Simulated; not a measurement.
# Pt5Sr, PBEsol: a self-consistent calculation at fixed positions

Program: an electronic-structure code (development build), plane waves with its own PAW datasets. The cell is strained, with displaced atoms. It was generated, and needn't be a real material.

## Input

Lengths are in Å, energies in eV and positions fractional. Keys for the starting density, mixing and convergence are left out.

```yaml
crystal:
  lattice:
    - [5.456764, 0.055252, 0.053439]
    - [-2.680532, 4.561717, 0.016129]
    - [0.043211, 0.040008, 4.328084]
  atoms:
    - { symbol: Pt, position: [0.467003, 0.971361, 0.529083] }
    - { symbol: Pt, position: [0.470272, 0.474913, 0.513707] }
    - { symbol: Pt, position: [0.002695, 0.462971, 0.526049] }
    - { symbol: Pt, position: [0.316688, 0.646846, 0.001545] }
    - { symbol: Pt, position: [0.64853, 0.334113, 0.973366] }
    - { symbol: Sr, position: [0.989124, 0.969337, 0.039644] }
kpoints:
  mp_grid: { grid: [4, 4, 4], shift: [0.0, 0.0, 0.5] }
magnetization:
  spin_polarized: false
scf:
  occupations: { method: fermi_dirac, width: 0.1371 }
  lower_state_search: "off"
hamiltonian:
  pseudopotentials: { kind: paw }
  xc: pbesol
basis:
  ecutwfc: 420
```

## Result

- Free energy: -65413.6227 eV per cell, -10902.2704 eV per atom (its zero depends on the PAW datasets)
- Energy extrapolated to zero smearing: -65413.5013 eV per cell
- Valence electrons: 100
- k-points at the start of the run: 32
- Spin: not polarised

Electrons near each atom are the smooth valence density's integral over a sphere (radii in Å: Pt 1.40, Sr 1.40). The spheres may overlap, only waves up to 11 Å⁻¹ are summed, and the values aren't ionic charges.

| Atom | Electrons |
|---|---|
| Pt 1 | 17.21 |
| Pt 2 | 17.27 |
| Pt 3 | 17.20 |
| Pt 4 | 17.22 |
| Pt 5 | 17.17 |
| Sr 6 | 8.14 |

Long-wave Fourier components of the smooth valence density, as its integral over the cell times exp(-iG·r), in electrons:

| h k l | d, Å | Re | Im |
|---|---|---|---|
| 1 0 0 | 4.731 | -21.5 | -7.04 |
| 1 -1 0 | 4.648 | -19.7 | 2.09 |
| 0 1 0 | 4.588 | -23.1 | -2.63 |
| 0 0 1 | 4.327 | -7.18 | 6.56 |
| 1 0 1 | 3.236 | 3.47 | 0.10 |
| 1 -1 1 | 3.179 | 6.82 | -8.56 |
| 0 1 1 | 3.177 | 5.41 | -0.18 |
| 1 -1 -1 | 3.155 | 4.24 | 1.05 |
| 1 0 -1 | 3.152 | 5.18 | 6.95 |
| 0 1 -1 | 3.119 | 1.01 | 5.41 |
| 2 -1 0 | 2.728 | 13.7 | 5.63 |
| 1 1 0 | 2.691 | 13.4 | 1.77 |
| 1 -2 0 | 2.645 | 11.9 | -3.09 |
| 2 0 0 | 2.366 | 18.7 | 4.67 |

This state isn't known to be the ground state.
